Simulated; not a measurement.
# Be2, r2SCAN: a self-consistent calculation at fixed positions

Program: an electronic-structure code (development build), plane waves with its own PAW datasets. The cell matches entry 9012024 of the Crystallography Open Database, at 0.984 times its volume per atom.

## Input

Lengths are in Å, energies in eV and positions fractional. Keys for the starting density, mixing and convergence are left out.

```yaml
crystal:
  lattice:
    - [2.306166, 0.0, 0.0]
    - [-1.153083, 1.997202, 0.0]
    - [0.0, 0.0, 3.605194]
  atoms:
    - { symbol: Be, position: [0.33333, 0.66667, 0.25] }
    - { symbol: Be, position: [0.66666, 0.33333, 0.75] }
kpoints:
  mp_grid: { grid: [9, 9, 5], shift: [0.0, 0.0, 0.5] }
magnetization:
  spin_polarized: false
scf:
  occupations: { method: fermi_dirac }
  lower_state_search: "off"
hamiltonian:
  pseudopotentials: { kind: paw }
  xc: r2scan
basis:
  ecutwfc: 500
```

## Result

- Free energy: -186.6818 eV per cell, -93.3409 eV per atom (its zero depends on the PAW datasets)
- Energy extrapolated to zero smearing: -186.6797 eV per cell
- Valence electrons: 4
- k-points at the start of the run: 36
- Spin: not polarised

Electrons near each atom are the smooth valence density's integral over a sphere (radii in Å: Be 1.31). The spheres may overlap, only waves up to 11 Å⁻¹ are summed, and the values aren't ionic charges.

| Atom | Electrons |
|---|---|
| Be 1 | 2.29 |
| Be 2 | 2.29 |

Long-wave Fourier components of the smooth valence density, as its integral over the cell times exp(-iG·r), in electrons:

| h k l | d, Å | Re | Im |
|---|---|---|---|
| 0 1 0 | 1.997 | -0.07 | 0.00 |
| 1 0 0 | 1.997 | -0.07 | 0.00 |
| 1 -1 0 | 1.997 | -0.07 | 0.00 |
| 0 0 2 | 1.803 | 0.08 | 0.00 |
| 0 1 1 | 1.747 | -0.10 | 0.00 |
| 0 1 -1 | 1.747 | 0.10 | 0.00 |
| 1 0 1 | 1.747 | 0.10 | 0.00 |
| 1 0 -1 | 1.747 | -0.10 | 0.00 |
| 1 -1 1 | 1.747 | -0.10 | 0.00 |
| 1 -1 -1 | 1.747 | 0.10 | 0.00 |
| 0 1 2 | 1.338 | -0.04 | 0.00 |
| 0 1 -2 | 1.338 | -0.04 | 0.00 |
| 1 0 2 | 1.338 | -0.04 | 0.00 |
| 1 0 -2 | 1.338 | -0.04 | 0.00 |

This state isn't known to be the ground state.
